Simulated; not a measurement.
# Cr2Na2S4, r2SCAN +U: a self-consistent calculation at fixed positions

Program: an electronic-structure code (development build), plane waves with its own PAW datasets. The cell matches entry 1527169 of the Crystallography Open Database, at 0.980 times its volume per atom.

## Input

Lengths are in Å, energies in eV and positions fractional. Keys for the starting density, mixing and convergence are left out.

```yaml
crystal:
  lattice:
    - [6.82487789, 0.0, 0.0]
    - [5.92239458, 3.39178549, 0.0]
    - [11.84478916, 3.15166304, 6.00698531]
  atoms:
    - { symbol: Cr, position: [0.0, 0.0, 0.0] }
    - { symbol: Cr, position: [0.0, 0.0, 0.5] }
    - { symbol: Na, position: [0.5, 0.5, 0.25] }
    - { symbol: Na, position: [0.5, 0.5, 0.75] }
    - { symbol: S, position: [0.264, 0.264, 0.132] }
    - { symbol: S, position: [0.264, 0.264, 0.632] }
    - { symbol: S, position: [0.736, 0.736, 0.368] }
    - { symbol: S, position: [0.736, 0.736, 0.868] }
kpoints:
  mp_grid: { grid: [6, 6, 3], shift: [0.5, 0.5, 0.0] }
magnetization:
  spin_polarized: true
scf:
  occupations: { method: fermi_dirac }
hamiltonian:
  pseudopotentials: { kind: paw }
  xc: r2scan
  hubbard:
    projectors: all-electron-ortho-atomic
    sites: [{ species: Cr, l: d, u_eff: 3.25 }]
basis:
  ecutwfc: 500
```

## Result

- Free energy: -13372.3963 eV per cell, -1671.5495 eV per atom (its zero depends on the PAW datasets)
- Energy extrapolated to zero smearing: -13372.3962 eV per cell
- Valence electrons: 70
- k-points at the start of the run: 33
- Spin: collinear
- Total spin moment of the cell: about 6.0 μB

Electrons near each atom are the smooth valence density's integral over a sphere (radii in Å: Cr 1.40, Na 1.40, S 1.32). The spheres may overlap, only waves up to 11 Å⁻¹ are summed, and the values aren't ionic charges. The spin moments are the program's own, from other spheres that don't overlap.

| Atom | Electrons | Spin moment, μB |
|---|---|---|
| Cr 1 | 13.26 | 3.01 |
| Cr 2 | 13.26 | 3.01 |
| Na 3 | 8.35 | -0.01 |
| Na 4 | 8.35 | -0.01 |
| S 5 | 5.49 | -0.14 |
| S 6 | 5.49 | -0.14 |
| S 7 | 5.49 | -0.14 |
| S 8 | 5.49 | -0.14 |

Long-wave Fourier components of the smooth valence density, as its integral over the cell times exp(-iG·r), in electrons:

| h k l | d, Å | Re | Im |
|---|---|---|---|
| 1 1 2 | 6.517 | 14.1 | 0.00 |
| 2 2 4 | 3.259 | 22.7 | 0.00 |
| 0 1 0 | 3.003 | 4.38 | 0.00 |
| 1 0 0 | 3.003 | 4.38 | 0.00 |
| 0 0 2 | 3.003 | 4.38 | 0.00 |
| 1 0 2 | 2.902 | 21.4 | 0.00 |
| 0 1 2 | 2.902 | 21.4 | 0.00 |
| 1 1 0 | 2.902 | 21.4 | 0.00 |
| 1 2 2 | 2.581 | 36.5 | 0.00 |
| 2 1 2 | 2.581 | 36.5 | 0.00 |
| 1 1 4 | 2.581 | 36.5 | 0.00 |
| 2 1 4 | 2.400 | 1.03 | 0.00 |
| 1 2 4 | 2.400 | 1.03 | 0.00 |
| 2 2 2 | 2.400 | 1.03 | 0.00 |

This state isn't known to be the ground state.
